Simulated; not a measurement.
# Se2Na2Cu2, r2SCAN: a self-consistent calculation at fixed positions

Program: an electronic-structure code (development build), plane waves with its own PAW datasets. The cell is a slab in vacuum. It was generated, and needn't be a real material.

## Input

Lengths are in Å, energies in eV and positions fractional. Keys for the starting density, mixing and convergence are left out.

```yaml
crystal:
  lattice:
    - [4.119167, 0.0, 0.0]
    - [-0.121566, 6.699429, 0.0]
    - [0.0, 0.0, 11.209624]
  atoms:
    - { symbol: Se, position: [0.22836, 0.736895, 0.265877] }
    - { symbol: Se, position: [0.745267, 0.277662, 0.086932] }
    - { symbol: Na, position: [0.239506, 0.141663, 0.268281] }
    - { symbol: Na, position: [0.755684, 0.854217, 0.087129] }
    - { symbol: Cu, position: [0.264129, 0.505369, 0.091644] }
    - { symbol: Cu, position: [0.755794, 0.498775, 0.262593] }
kpoints:
  mp_grid: { grid: [5, 3, 1], shift: [0.0, 0.5, 0.0] }
magnetization:
  spin_polarized: false
scf:
  occupations: { method: methfessel_paxton, width: 0.0181 }
  lower_state_search: "off"
hamiltonian:
  pseudopotentials: { kind: paw }
  xc: r2scan
basis:
  ecutwfc: 500
```

## Result

- Free energy: -27198.0358 eV per cell, -4533.0060 eV per atom (its zero depends on the PAW datasets)
- Energy extrapolated to zero smearing: -27198.0358 eV per cell
- Valence electrons: 88
- k-points at the start of the run: 8
- Spin: not polarised

Electrons near each atom are the smooth valence density's integral over a sphere (radii in Å: Se 1.40, Na 1.40, Cu 1.40). The spheres may overlap, only waves up to 11 Å⁻¹ are summed, and the values aren't ionic charges.

| Atom | Electrons |
|---|---|
| Se 1 | 15.07 |
| Se 2 | 15.07 |
| Na 3 | 8.28 |
| Na 4 | 8.26 |
| Cu 5 | 18.35 |
| Cu 6 | 18.34 |

Long-wave Fourier components of the smooth valence density, as its integral over the cell times exp(-iG·r), in electrons:

| h k l | d, Å | Re | Im |
|---|---|---|---|
| 0 0 1 | 11.210 | 32.3 | -65.4 |
| 0 1 0 | 6.699 | -29.4 | 0.78 |
| 0 1 1 | 5.751 | -7.38 | 14.8 |
| 0 1 -1 | 5.751 | -16.0 | -29.0 |
| 0 0 2 | 5.605 | -21.8 | -28.4 |
| 0 1 2 | 4.299 | 0.06 | 1.12 |
| 0 1 -2 | 4.299 | 14.0 | -21.4 |
| 1 0 0 | 4.119 | 1.26 | 0.17 |
| 1 0 1 | 3.866 | -3.58 | 2.40 |
| 1 0 -1 | 3.866 | 0.44 | 6.25 |
| 0 0 3 | 3.736 | 5.75 | -1.12 |
| 1 -1 0 | 3.537 | -12.2 | -3.05 |
| 1 1 0 | 3.481 | 14.4 | 0.46 |
| 1 -1 1 | 3.373 | -14.3 | 25.2 |

This state isn't known to be the ground state.
